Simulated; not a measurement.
# LaB6, r2SCAN: a self-consistent calculation at fixed positions

Program: an electronic-structure code (development build), plane waves with its own PAW datasets. The cell is strained, with displaced atoms. It was generated, and needn't be a real material.

## Input

Lengths are in Å, energies in eV and positions fractional. Keys for the starting density, mixing and convergence are left out.

```yaml
crystal:
  lattice:
    - [4.18146, 0.005684, -0.029489]
    - [0.005684, 4.214683, 0.03872]
    - [-0.029489, 0.03872, 4.172862]
  atoms:
    - { symbol: La, position: [0.013494, 0.004117, 0.982634] }
    - { symbol: B, position: [0.490385, 0.515986, 0.215917] }
    - { symbol: B, position: [0.498628, 0.530531, 0.795211] }
    - { symbol: B, position: [0.202026, 0.493575, 0.509734] }
    - { symbol: B, position: [0.799209, 0.497682, 0.501983] }
    - { symbol: B, position: [0.49195, 0.193196, 0.475095] }
    - { symbol: B, position: [0.513179, 0.797423, 0.507161] }
kpoints:
  mp_grid: { grid: [4, 4, 4], shift: [0.0, 0.0, 0.5] }
magnetization:
  spin_polarized: false
scf:
  occupations: { method: fermi_dirac }
  lower_state_search: "off"
hamiltonian:
  pseudopotentials: { kind: paw }
  xc: r2scan
basis:
  ecutwfc: 500
```

## Result

- Free energy: -7207.9443 eV per cell, -1029.7063 eV per atom (its zero depends on the PAW datasets)
- Energy extrapolated to zero smearing: -7207.9392 eV per cell
- Valence electrons: 29
- k-points at the start of the run: 32
- Spin: not polarised

Electrons near each atom are the smooth valence density's integral over a sphere (radii in Å: La 1.40, B 1.15). The spheres may overlap, only waves up to 11 Å⁻¹ are summed, and the values aren't ionic charges.

| Atom | Electrons |
|---|---|
| La 1 | 8.16 |
| B 2 | 3.60 |
| B 3 | 3.53 |
| B 4 | 3.58 |
| B 5 | 3.54 |
| B 6 | 3.44 |
| B 7 | 3.70 |

Long-wave Fourier components of the smooth valence density, as its integral over the cell times exp(-iG·r), in electrons:

| h k l | d, Å | Re | Im |
|---|---|---|---|
| 0 1 0 | 4.214 | -0.66 | 0.38 |
| 1 0 0 | 4.181 | -0.80 | -0.62 |
| 0 0 1 | 4.172 | -1.00 | 0.58 |
| 0 1 1 | 2.993 | 4.76 | 0.36 |
| 1 0 -1 | 2.974 | 5.06 | -1.05 |
| 1 1 0 | 2.972 | 4.65 | -0.82 |
| 1 -1 0 | 2.964 | 5.04 | 0.38 |
| 0 1 -1 | 2.938 | 5.31 | -0.26 |
| 1 0 1 | 2.933 | 4.96 | 0.24 |
| 1 -1 -1 | 2.443 | 4.47 | -0.41 |
| 1 1 1 | 2.424 | 4.73 | -0.03 |
| 1 1 -1 | 2.417 | 4.06 | -0.53 |
| 1 -1 1 | 2.390 | 3.68 | 0.11 |
| 0 2 0 | 2.107 | 3.20 | -0.47 |

This state isn't known to be the ground state.
